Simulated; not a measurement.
# Li12P4O16, PBE: a self-consistent calculation at fixed positions

Program: an electronic-structure code (development build), plane waves with its own PAW datasets. The cell is a slab in vacuum. It was generated, and needn't be a real material.

## Input

Lengths are in Å, energies in eV and positions fractional. Keys for the starting density, mixing and convergence are left out.

```yaml
crystal:
  lattice:
    - [5.19402, 0.0, 0.0]
    - [-0.731366, -12.739516, 0.0]
    - [0.0, 0.0, 13.287207]
  atoms:
    - { symbol: Li, position: [0.331711, 0.842115, 0.058632] }
    - { symbol: Li, position: [0.341801, 0.406455, 0.234205] }
    - { symbol: Li, position: [0.676042, 0.344816, 0.057475] }
    - { symbol: Li, position: [0.689205, 0.912552, 0.24034] }
    - { symbol: Li, position: [0.328948, 0.625852, 0.149862] }
    - { symbol: Li, position: [0.346402, 0.19278, 0.326166] }
    - { symbol: Li, position: [0.682073, 0.128211, 0.148001] }
    - { symbol: Li, position: [0.692595, 0.693166, 0.322414] }
    - { symbol: Li, position: [0.844424, 0.952296, 0.015909] }
    - { symbol: Li, position: [0.852516, 0.518942, 0.193604] }
    - { symbol: Li, position: [0.160053, 0.233093, 0.107579] }
    - { symbol: Li, position: [0.171604, 0.798887, 0.282418] }
    - { symbol: P, position: [0.831543, 0.736452, 0.109376] }
    - { symbol: P, position: [0.835992, 0.306289, 0.286437] }
    - { symbol: P, position: [0.181159, 0.452138, 0.014888] }
    - { symbol: P, position: [0.187356, 0.022133, 0.199318] }
    - { symbol: O, position: [0.689255, 0.808945, 0.035803] }
    - { symbol: O, position: [0.697327, 0.376659, 0.212981] }
    - { symbol: O, position: [0.318402, 0.345346, 0.019645] }
    - { symbol: O, position: [0.320187, 0.91799, 0.19639] }
    - { symbol: O, position: [0.689738, 0.631224, 0.10737] }
    - { symbol: O, position: [0.700816, 0.197195, 0.286926] }
    - { symbol: O, position: [0.327406, 0.096669, 0.123331] }
    - { symbol: O, position: [0.326255, 0.663805, 0.30153] }
    - { symbol: O, position: [0.114499, 0.728282, 0.073561] }
    - { symbol: O, position: [0.120272, 0.293531, 0.251966] }
    - { symbol: O, position: [0.914203, 0.004436, 0.161375] }
    - { symbol: O, position: [0.917636, 0.573198, 0.342164] }
    - { symbol: O, position: [0.194087, 0.499007, 0.134255] }
    - { symbol: O, position: [0.199973, 0.063304, 0.308549] }
    - { symbol: O, position: [0.816562, 0.213472, 0.043734] }
    - { symbol: O, position: [0.828753, 0.777149, 0.222771] }
kpoints:
  mp_grid: { grid: [4, 2, 1], shift: [0.5, 0.0, 0.0] }
magnetization:
  spin_polarized: false
scf:
  occupations: { method: fermi_dirac, width: 0.012 }
  lower_state_search: "off"
hamiltonian:
  pseudopotentials: { kind: paw }
  xc: pbe
basis:
  ecutwfc: 420
```

## Result

- Free energy: -14574.0591 eV per cell, -455.4393 eV per atom (its zero depends on the PAW datasets)
- Energy extrapolated to zero smearing: -14574.0558 eV per cell
- Valence electrons: 152
- k-points at the start of the run: 4
- Spin: not polarised

Electrons near each atom are the smooth valence density's integral over a sphere (radii in Å: Li 1.40, P 1.39, O 0.95). The spheres may overlap, only waves up to 11 Å⁻¹ are summed, and the values aren't ionic charges.

| Atom | Electrons |
|---|---|
| Li 1 | 3.50 |
| Li 2 | 3.62 |
| Li 3 | 3.33 |
| Li 4 | 3.34 |
| Li 5 | 3.94 |
| Li 6 | 3.59 |
| Li 7 | 3.71 |
| Li 8 | 3.52 |
| Li 9 | 2.72 |
| Li 10 | 3.34 |
| Li 11 | 3.35 |
| Li 12 | 3.23 |
| P 13 | 9.60 |
| P 14 | 8.26 |
| P 15 | 5.89 |
| P 16 | 10.02 |
| O 17 | 5.87 |
| O 18 | 5.89 |
| O 19 | 5.78 |
| O 20 | 5.93 |
| O 21 | 5.94 |
| O 22 | 5.85 |
| O 23 | 5.90 |
| O 24 | 5.38 |
| O 25 | 5.89 |
| O 26 | 5.86 |
| O 27 | 5.96 |
| O 28 | 5.28 |
| O 29 | 5.75 |
| O 30 | 5.88 |
| O 31 | 5.47 |
| O 32 | 5.89 |

Long-wave Fourier components of the smooth valence density, as the integral over the cell of the density times exp(-iG·r), in electrons:

| h k l | d, Å | Re | Im |
|---|---|---|---|
| 0 0 1 | 13.287 | 55.2 | -106 |
| 0 1 0 | 12.739 | -1.31 | -0.51 |
| 0 1 1 | 9.196 | -0.38 | -0.05 |
| 0 1 -1 | 9.196 | 0.70 | 4.45 |
| 0 0 2 | 6.644 | -28.8 | -40.6 |
| 0 2 0 | 6.370 | -14.7 | -3.34 |
| 0 1 2 | 5.891 | -0.27 | -1.27 |
| 0 1 -2 | 5.891 | -11.5 | 8.50 |
| 0 2 1 | 5.744 | -14.3 | 16.9 |
| 0 2 -1 | 5.744 | 0.54 | 3.99 |
| 1 0 0 | 5.186 | 11.4 | -1.52 |
| 1 -1 0 | 4.902 | 3.85 | -3.63 |
| 1 0 1 | 4.831 | -0.26 | -8.19 |
| 1 0 -1 | 4.831 | 3.22 | 9.55 |

This state isn't known to be the ground state.
